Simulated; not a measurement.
# P3Ni6, HSE06: a self-consistent calculation at fixed positions

Program: an electronic-structure code (development build), plane waves with its own PAW datasets. The cell is strained, with displaced atoms. It was generated, and needn't be a real material.

## Input

Lengths are in Å, energies in eV and positions fractional. Keys for the starting density, mixing and convergence are left out.

```yaml
crystal:
  lattice:
    - [2.706105, 4.980943, -0.062895]
    - [-2.974325, 5.135799, -0.09049]
    - [0.015873, -0.050941, 3.558114]
  atoms:
    - { symbol: P, position: [0.328625, 0.341666, 0.035958] }
    - { symbol: P, position: [0.668238, 0.670915, 0.016989] }
    - { symbol: Ni, position: [0.401822, 0.598612, 0.498576] }
    - { symbol: Ni, position: [0.607321, 0.978204, 0.48446] }
    - { symbol: Ni, position: [0.991016, 0.410513, 0.477508] }
    - { symbol: Ni, position: [0.74801, 0.271734, 0.010875] }
    - { symbol: Ni, position: [0.259188, 0.998447, 0.966114] }
    - { symbol: Ni, position: [0.996593, 0.735142, 0.978995] }
    - { symbol: P, position: [0.992268, 0.996299, 0.496546] }
kpoints:
  mp_grid: { grid: [2, 2, 3], shift: [0, 0, 0] }
magnetization:
  spin_polarized: false
scf:
  occupations: { method: gaussian, width: 0.1949 }
hamiltonian:
  pseudopotentials: { kind: paw }
  xc: hse06
basis:
  ecutwfc: 420
```

## Result

The hybrid ran on the mesh above. Its free energy and density were then corrected to a 4×4×5 mesh, by adding the change that a PBE run showed between the two meshes.

- Free energy: -37298.6060 eV per cell, -4144.2896 eV per atom (its zero depends on the PAW datasets)
- Valence electrons: 123
- k-points at the start of the run: 8
- Spin: not polarised

Electrons near each atom are the smooth valence density's integral over a sphere (radii in Å: P 1.39, Ni 1.38). The spheres may overlap, only waves up to 11 Å⁻¹ are summed, and the values aren't ionic charges.

| Atom | Electrons |
|---|---|
| P 1 | 5.08 |
| P 2 | 5.37 |
| Ni 3 | 17.89 |
| Ni 4 | 17.92 |
| Ni 5 | 17.90 |
| Ni 6 | 18.38 |
| Ni 7 | 18.35 |
| Ni 8 | 18.48 |
| P 9 | 5.14 |

Long-wave Fourier components of the smooth valence density, as its integral over the cell times exp(-iG·r), in electrons:

| h k l | d, Å | Re | Im |
|---|---|---|---|
| 0 1 0 | 5.064 | 1.54 | 3.44 |
| 1 1 0 | 5.051 | 2.46 | -2.89 |
| 1 0 0 | 4.838 | 5.40 | 2.14 |
| 0 0 1 | 3.557 | 2.03 | -0.47 |
| 1 2 0 | 2.966 | -30.7 | -3.87 |
| 1 1 -1 | 2.949 | 16.1 | -2.32 |
| 0 1 -1 | 2.941 | 19.5 | -5.90 |
| 0 1 1 | 2.881 | 12.2 | 1.09 |
| 1 0 -1 | 2.875 | 12.9 | -1.87 |
| 1 1 1 | 2.869 | 17.5 | 0.78 |
| 1 0 1 | 2.856 | 21.7 | 0.25 |
| 1 -1 0 | 2.837 | -27.0 | 0.34 |
| 2 1 0 | 2.830 | -25.6 | -0.52 |
| 0 2 0 | 2.532 | 9.67 | 4.28 |

This state isn't known to be the ground state.
